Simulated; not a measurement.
# PtLa, PBE: a self-consistent calculation at fixed positions

Program: an electronic-structure code (development build), plane waves with its own PAW datasets. The cell is a known structure type with other elements put in, then strained and with its atoms displaced. It was generated, and needn't be a real material.

## Input

Lengths are in Å, energies in eV and positions fractional. Keys for the starting density, mixing and convergence are left out.

```yaml
crystal:
  lattice:
    - [3.390233, 0.024962, 0.006902]
    - [0.024962, 3.346151, 0.00879]
    - [0.008926, 0.011368, 4.282054]
  atoms:
    - { symbol: Pt, position: [0.503891, 0.494272, 0.506073] }
    - { symbol: La, position: [0.973791, 0.982696, 0.947417] }
kpoints:
  mp_grid: { grid: [5, 5, 4], shift: [0.5, 0.5, 0.5] }
magnetization:
  spin_polarized: false
scf:
  occupations: { method: fermi_dirac }
  lower_state_search: "off"
hamiltonian:
  pseudopotentials: { kind: paw }
  xc: pbe
basis:
  ecutwfc: 420
```

## Result

- Free energy: -18774.8250 eV per cell, -9387.4125 eV per atom (its zero depends on the PAW datasets)
- Energy extrapolated to zero smearing: -18774.8044 eV per cell
- Valence electrons: 29
- k-points at the start of the run: 50
- Spin: not polarised

Electrons near each atom are the smooth valence density's integral over a sphere (radii in Å: Pt 1.40, La 1.40). The spheres may overlap, only waves up to 11 Å⁻¹ are summed, and the values aren't ionic charges.

| Atom | Electrons |
|---|---|
| Pt 1 | 16.94 |
| La 2 | 8.32 |

Long-wave Fourier components of the smooth valence density, as its integral over the cell times exp(-iG·r), in electrons:

| h k l | d, Å | Re | Im |
|---|---|---|---|
| 0 0 1 | 4.282 | -7.95 | 2.67 |
| 1 0 0 | 3.390 | -7.32 | 1.11 |
| 0 1 0 | 3.346 | -7.25 | 0.09 |
| 1 0 1 | 2.663 | 12.4 | 0.88 |
| 1 0 -1 | 2.653 | 12.7 | -0.37 |
| 0 1 1 | 2.643 | 12.3 | 1.28 |
| 0 1 -1 | 2.630 | 12.4 | 0.05 |
| 1 1 0 | 2.399 | 10.9 | 0.77 |
| 1 -1 0 | 2.364 | 10.7 | -0.37 |
| 0 0 2 | 2.141 | 8.50 | 0.51 |
| 1 1 1 | 2.099 | -5.42 | 1.17 |
| 1 1 -1 | 2.087 | -5.09 | -0.43 |
| 1 -1 -1 | 2.070 | -5.11 | -0.29 |
| 1 -1 1 | 2.069 | -5.13 | 1.27 |

This state isn't known to be the ground state.
